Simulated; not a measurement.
# Se8Y8Cd3F6, r2SCAN: a self-consistent calculation at fixed positions

Program: an electronic-structure code (development build), plane waves with its own PAW datasets. The cell is a stack of two films. It was generated, and needn't be a real material.

## Input

Lengths are in Å, energies in eV and positions fractional. Keys for the starting density, mixing and convergence are left out.

```yaml
crystal:
  lattice:
    - [3.869071, -0.025012, -0.016997]
    - [1.912875, 3.323383, -0.006623]
    - [-0.163496, 0.02083, 37.359171]
  atoms:
    - { symbol: Se, position: [0.165557, 0.541113, 0.029773] }
    - { symbol: Se, position: [0.803509, 0.233063, 0.118462] }
    - { symbol: Se, position: [0.527196, 0.835405, 0.214658] }
    - { symbol: Se, position: [0.185197, 0.567197, 0.303061] }
    - { symbol: Se, position: [0.879832, 0.19685, 0.398393] }
    - { symbol: Se, position: [0.52129, 0.828576, 0.494046] }
    - { symbol: Se, position: [0.134511, 0.555192, 0.583666] }
    - { symbol: Se, position: [0.874391, 0.161108, 0.677457] }
    - { symbol: "Y", position: [0.583786, 0.801527, 0.071021] }
    - { symbol: "Y", position: [0.192962, 0.502706, 0.169335] }
    - { symbol: "Y", position: [0.803492, 0.186302, 0.25972] }
    - { symbol: "Y", position: [0.537452, 0.867809, 0.353079] }
    - { symbol: "Y", position: [0.152853, 0.55164, 0.441411] }
    - { symbol: "Y", position: [0.84473, 0.201576, 0.53972] }
    - { symbol: "Y", position: [0.509837, 0.845995, 0.627218] }
    - { symbol: "Y", position: [0.156023, 0.538531, 0.72613] }
    - { symbol: Cd, position: [0.234957, 0.232012, 0.798661] }
    - { symbol: Cd, position: [0.563488, 0.528383, 0.877591] }
    - { symbol: Cd, position: [0.857669, 0.950232, 0.955454] }
    - { symbol: F, position: [0.536493, 0.601063, 0.81786] }
    - { symbol: F, position: [0.879895, 0.916914, 0.894038] }
    - { symbol: F, position: [0.258384, 0.235757, 0.973326] }
    - { symbol: F, position: [0.86359, 0.934644, 0.779593] }
    - { symbol: F, position: [0.213831, 0.203222, 0.859727] }
    - { symbol: F, position: [0.598494, 0.634866, 0.936898] }
kpoints:
  mp_grid: { grid: [5, 5, 1], shift: [0.0, 0.0, 0.0] }
magnetization:
  spin_polarized: false
scf:
  occupations: { method: fermi_dirac }
  lower_state_search: "off"
hamiltonian:
  pseudopotentials: { kind: paw }
  xc: r2scan
basis:
  ecutwfc: 500
```

## Result

- Free energy: -104397.8545 eV per cell, -4175.9142 eV per atom (its zero depends on the PAW datasets)
- Energy extrapolated to zero smearing: -104397.7240 eV per cell
- Valence electrons: 318
- k-points at the start of the run: 13
- Spin: not polarised

Electrons near each atom are the smooth valence density's integral over a sphere (radii in Å: Se 1.40, Y 1.40, Cd 1.40, F 0.96). The spheres may overlap, only waves up to 11 Å⁻¹ are summed, and the values aren't ionic charges.

| Atom | Electrons |
|---|---|
| Se 1 | 15.24 |
| Se 2 | 15.32 |
| Se 3 | 15.40 |
| Se 4 | 15.37 |
| Se 5 | 15.43 |
| Se 6 | 15.30 |
| Se 7 | 15.44 |
| Se 8 | 15.27 |
| Y 9 | 9.05 |
| Y 10 | 8.93 |
| Y 11 | 9.08 |
| Y 12 | 8.95 |
| Y 13 | 8.98 |
| Y 14 | 9.02 |
| Y 15 | 8.96 |
| Y 16 | 8.84 |
| Cd 17 | 18.65 |
| Cd 18 | 18.62 |
| Cd 19 | 18.65 |
| F 20 | 6.75 |
| F 21 | 6.76 |
| F 22 | 6.74 |
| F 23 | 6.72 |
| F 24 | 6.75 |
| F 25 | 6.77 |

Long-wave Fourier components of the smooth valence density, as its integral over the cell times exp(-iG·r), in electrons:

| h k l | d, Å | Re | Im |
|---|---|---|---|
| 0 0 1 | 37.358 | 21.0 | 16.5 |
| 0 0 2 | 18.679 | 4.11 | 24.1 |
| 0 0 3 | 12.453 | -10.3 | 17.0 |
| 0 0 4 | 9.339 | -7.71 | -3.49 |
| 0 0 5 | 7.472 | 5.61 | -2.21 |
| 0 0 6 | 6.226 | -1.54 | 7.38 |
| 0 0 7 | 5.337 | -7.92 | 16.3 |
| 0 0 8 | 4.670 | -11.8 | -3.38 |
| 0 0 9 | 4.151 | 3.55 | -3.29 |
| 0 0 10 | 3.736 | 28.7 | 19.3 |
| 0 0 11 | 3.396 | -56.1 | 0.94 |
| 1 0 0 | 3.366 | 8.83 | 5.31 |
| 1 0 -1 | 3.354 | -13.3 | -0.43 |
| 1 0 1 | 3.350 | 0.11 | 12.1 |

This state isn't known to be the ground state.
